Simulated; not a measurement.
# F6CoSn, a composed functional: a self-consistent calculation at fixed positions

Program: an electronic-structure code (development build), plane waves with its own PAW datasets. The cell matches entry 1537435 of the Crystallography Open Database, at 1.009 times its volume per atom.

## Input

Lengths are in Å, energies in eV and positions fractional. Keys for the starting density, mixing and convergence are left out.

```yaml
crystal:
  lattice:
    - [5.226148, 0.0, 0.0]
    - [-2.613074, 4.525978, 0.0]
    - [0.0, -3.017316, 4.657831]
  atoms:
    - { symbol: F, position: [0.421, 0.23, 0.249] }
    - { symbol: F, position: [0.019, 0.44, 0.249] }
    - { symbol: F, position: [0.809, 0.828, 0.249] }
    - { symbol: F, position: [0.579, 0.77, 0.751] }
    - { symbol: F, position: [0.981, 0.56, 0.751] }
    - { symbol: F, position: [0.191, 0.172, 0.751] }
    - { symbol: Co, position: [0.5, 0.0, 0.5] }
    - { symbol: Sn, position: [0.0, 0.0, 0.0] }
kpoints:
  mp_grid: { grid: [4, 5, 4], shift: [0.0, 0.0, 0.0] }
magnetization:
  spin_polarized: false
scf:
  occupations: { method: fermi_dirac }
  lower_state_search: "off"
hamiltonian:
  pseudopotentials: { kind: paw }
  xc: { exchange: rpw86, correlation: pbe }
basis:
  ecutwfc: 420
```

## Result

- Free energy: -16114.9733 eV per cell, -2014.3717 eV per atom (its zero depends on the PAW datasets)
- Energy extrapolated to zero smearing: -16114.8268 eV per cell
- Valence electrons: 73
- k-points at the start of the run: 42
- Spin: not polarised

Electrons near each atom are the smooth valence density's integral over a sphere (radii in Å: F 0.96, Co 1.39, Sn 1.40). The spheres may overlap, only waves up to 11 Å⁻¹ are summed, and the values aren't ionic charges.

| Atom | Electrons |
|---|---|
| F 1 | 6.67 |
| F 2 | 6.67 |
| F 3 | 6.67 |
| F 4 | 6.67 |
| F 5 | 6.67 |
| F 6 | 6.67 |
| Co 7 | 15.51 |
| Sn 8 | 12.76 |

Long-wave Fourier components of the smooth valence density, as its integral over the cell times exp(-iG·r), in electrons:

| h k l | d, Å | Re | Im |
|---|---|---|---|
| 0 0 1 | 4.658 | -3.76 | 0.00 |
| 0 1 -1 | 4.306 | 1.89 | 0.00 |
| 1 0 0 | 4.306 | 1.89 | 0.00 |
| 1 -1 0 | 4.306 | 1.89 | 0.00 |
| 0 1 0 | 3.799 | 18.9 | 0.00 |
| 1 0 -1 | 3.799 | 18.9 | 0.00 |
| 1 -1 1 | 3.799 | 18.9 | 0.00 |
| 1 0 1 | 2.765 | 22.9 | 0.00 |
| 1 -1 -1 | 2.765 | 22.9 | 0.00 |
| 0 1 -2 | 2.765 | 22.9 | 0.00 |
| 1 1 -1 | 2.613 | 5.35 | 0.00 |
| 1 -2 1 | 2.613 | 5.35 | 0.00 |
| 2 -1 0 | 2.613 | 5.35 | 0.00 |
| 0 1 1 | 2.378 | -8.95 | 0.00 |

This state isn't known to be the ground state.
